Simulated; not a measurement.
# Cd2Au2S4Cs2, a composed functional: a self-consistent calculation at fixed positions

Program: an electronic-structure code (development build), plane waves with its own PAW datasets. The cell is strained, with displaced atoms. It was generated, and needn't be a real material.

## Input

Lengths are in Å, energies in eV and positions fractional. Keys for the starting density, mixing and convergence are left out.

```yaml
crystal:
  lattice:
    - [6.609996, 0.066581, 0.061431]
    - [3.233924, -6.836894, 0.138538]
    - [-0.056332, 0.092623, -6.033009]
  atoms:
    - { symbol: Cd, position: [0.743212, 0.970242, 0.505575] }
    - { symbol: Cd, position: [0.178231, 0.010133, 0.509502] }
    - { symbol: Au, position: [0.499998, 0.016195, 0.988337] }
    - { symbol: Au, position: [0.984189, 0.013829, 0.994851] }
    - { symbol: S, position: [0.63255, 0.749989, 0.734543] }
    - { symbol: S, position: [0.921545, 0.172761, 0.712278] }
    - { symbol: S, position: [0.429041, 0.188144, 0.31434] }
    - { symbol: S, position: [0.106611, 0.776122, 0.323963] }
    - { symbol: Cs, position: [0.255753, 0.498987, 0.733578] }
    - { symbol: Cs, position: [0.743659, 0.519968, 0.242149] }
kpoints:
  mp_grid: { grid: [3, 3, 3], shift: [0.5, 0.0, 0.0] }
magnetization:
  spin_polarized: false
scf:
  occupations: { method: gaussian, width: 0.1241 }
  lower_state_search: "off"
hamiltonian:
  pseudopotentials: { kind: paw }
  xc:
    exchange: { pbe: { weight: 1.0, kappa: 0.67, mu: 0.2458 } }
    correlation: lda
basis:
  ecutwfc: 420
```

## Result

- Free energy: -58408.8138 eV per cell, -5840.8814 eV per atom (its zero depends on the PAW datasets)
- Energy extrapolated to zero smearing: -58408.8138 eV per cell
- Valence electrons: 120
- k-points at the start of the run: 14
- Spin: not polarised

Electrons near each atom are the smooth valence density's integral over a sphere (radii in Å: Cd 1.40, Au 1.40, S 1.32, Cs 1.40). The spheres may overlap, only waves up to 11 Å⁻¹ are summed, and the values aren't ionic charges.

| Atom | Electrons |
|---|---|
| Cd 1 | 18.95 |
| Cd 2 | 19.27 |
| Au 3 | 17.99 |
| Au 4 | 18.10 |
| S 5 | 5.42 |
| S 6 | 6.19 |
| S 7 | 5.53 |
| S 8 | 5.52 |
| Cs 9 | 6.71 |
| Cs 10 | 6.70 |

Long-wave Fourier components of the smooth valence density, as its integral over the cell times exp(-iG·r), in electrons:

| h k l | d, Å | Re | Im |
|---|---|---|---|
| 0 1 0 | 6.867 | 61.6 | 0.82 |
| 0 0 1 | 6.030 | -8.42 | 4.24 |
| 1 0 0 | 6.004 | 6.77 | 4.23 |
| 1 1 0 | 5.907 | 2.73 | 3.34 |
| 0 1 -1 | 4.603 | -3.75 | -7.69 |
| 0 1 1 | 4.462 | -3.15 | -1.79 |
| 1 1 -1 | 4.285 | -3.37 | -1.98 |
| 1 0 -1 | 4.262 | -8.20 | 0.58 |
| 1 0 1 | 4.247 | -5.56 | 2.79 |
| 1 1 1 | 4.157 | -2.59 | -0.88 |
| 1 -1 0 | 3.800 | 11.6 | 2.30 |
| 1 2 0 | 3.727 | 1.03 | 1.32 |
| 0 2 0 | 3.433 | 50.4 | -6.31 |
| 2 1 0 | 3.304 | 21.4 | -16.0 |

This state isn't known to be the ground state.
